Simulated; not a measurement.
# O12Cr2Cu4, PBE +U: a self-consistent calculation at fixed positions

Program: an electronic-structure code (development build), plane waves with its own PAW datasets. The cell is a known structure type with other elements put in, at an estimated volume. It was generated, and needn't be a real material.

## Input

Lengths are in Å, energies in eV and positions fractional. Keys for the starting density, mixing and convergence are left out.

```yaml
crystal:
  lattice:
    - [2.48484228, 3.39073307, -6.15020733]
    - [4.44701055, -1.69536654, 0.0]
    - [-2.48484228, 3.39073307, 6.15020733]
  atoms:
    - { symbol: O, position: [0.43415, 0.612, 0.87185] }
    - { symbol: O, position: [0.93415, 0.612, 0.37185] }
    - { symbol: O, position: [0.06585, 0.388, 0.62815] }
    - { symbol: O, position: [0.56585, 0.388, 0.12815] }
    - { symbol: Cr, position: [0.0, 0.0, 0.0] }
    - { symbol: Cr, position: [0.5, 0.0, 0.5] }
    - { symbol: Cu, position: [0.27415, 0.376, 0.91385] }
    - { symbol: Cu, position: [0.77415, 0.376, 0.41385] }
    - { symbol: Cu, position: [0.22585, 0.624, 0.58615] }
    - { symbol: Cu, position: [0.72585, 0.624, 0.08615] }
    - { symbol: O, position: [0.22875, 0.662, 0.10225] }
    - { symbol: O, position: [0.72875, 0.662, 0.60225] }
    - { symbol: O, position: [0.27125, 0.338, 0.39775] }
    - { symbol: O, position: [0.77125, 0.338, 0.89775] }
    - { symbol: O, position: [0.1647, 0.054, 0.8623] }
    - { symbol: O, position: [0.6647, 0.054, 0.3623] }
    - { symbol: O, position: [0.3353, 0.946, 0.6377] }
    - { symbol: O, position: [0.8353, 0.946, 0.1377] }
kpoints:
  mp_grid: { grid: [3, 5, 4], shift: [0.0, 0.0, 0.0] }
magnetization:
  spin_polarized: true
scf:
  occupations: { method: fermi_dirac }
hamiltonian:
  pseudopotentials: { kind: paw }
  xc: pbe
  hubbard:
    projectors: all-electron-ortho-atomic
    sites:
      - { species: Cr, l: d, u_eff: 6.81 }
      - { species: Cu, l: d, u_eff: 3.61 }
basis:
  ecutwfc: 420
```

## Result

- Free energy: -40021.4130 eV per cell, -2223.4118 eV per atom (its zero depends on the PAW datasets)
- Energy extrapolated to zero smearing: -40021.2149 eV per cell
- Valence electrons: 176
- k-points at the start of the run: 31
- Spin: collinear
- Total spin moment of the cell: about 4.4 μB

Electrons near each atom are the smooth valence density's integral over a sphere (radii in Å: O 0.95, Cr 1.40, Cu 1.40). The spheres may overlap, only waves up to 11 Å⁻¹ are summed, and the values aren't ionic charges. The spin moments are the program's own, from other spheres that don't overlap.

| Atom | Electrons | Spin moment, μB |
|---|---|---|
| O 1 | 5.66 | -0.05 |
| O 2 | 5.66 | -0.05 |
| O 3 | 5.66 | -0.05 |
| O 4 | 5.66 | -0.05 |
| Cr 5 | 12.88 | 2.88 |
| Cr 6 | 12.88 | 2.88 |
| Cu 7 | 21.69 | -0.07 |
| Cu 8 | 21.69 | -0.07 |
| Cu 9 | 21.69 | -0.07 |
| Cu 10 | 21.69 | -0.07 |
| O 11 | 5.75 | -0.18 |
| O 12 | 5.75 | -0.18 |
| O 13 | 5.75 | -0.18 |
| O 14 | 5.75 | -0.18 |
| O 15 | 5.68 | -0.24 |
| O 16 | 5.68 | -0.24 |
| O 17 | 5.68 | -0.24 |
| O 18 | 5.68 | -0.24 |

Long-wave Fourier components of the smooth valence density, as its integral over the cell times exp(-iG·r), in electrons:

| h k l | d, Å | Re | Im |
|---|---|---|---|
| 1 0 -1 | 6.150 | -32.3 | 0.00 |
| 1 1 -1 | 4.237 | 17.7 | 0.00 |
| 0 1 0 | 4.123 | -30.9 | 0.00 |
| 1 -1 1 | 3.136 | 43.6 | 0.00 |
| 1 0 1 | 3.136 | 43.6 | 0.00 |
| 2 1 -2 | 3.079 | 70.2 | 0.00 |
| 2 0 -2 | 3.075 | 6.13 | 0.00 |
| 0 1 -2 | 2.970 | -49.5 | 0.00 |
| 2 0 0 | 2.970 | -49.5 | 0.00 |
| 1 -1 -1 | 2.951 | 74.0 | 0.00 |
| 2 -1 0 | 2.645 | 43.7 | 0.00 |
| 0 0 2 | 2.645 | 43.7 | 0.00 |
| 3 0 -1 | 2.371 | 22.3 | 0.00 |
| 1 1 -3 | 2.371 | 22.3 | 0.00 |

This state isn't known to be the ground state.
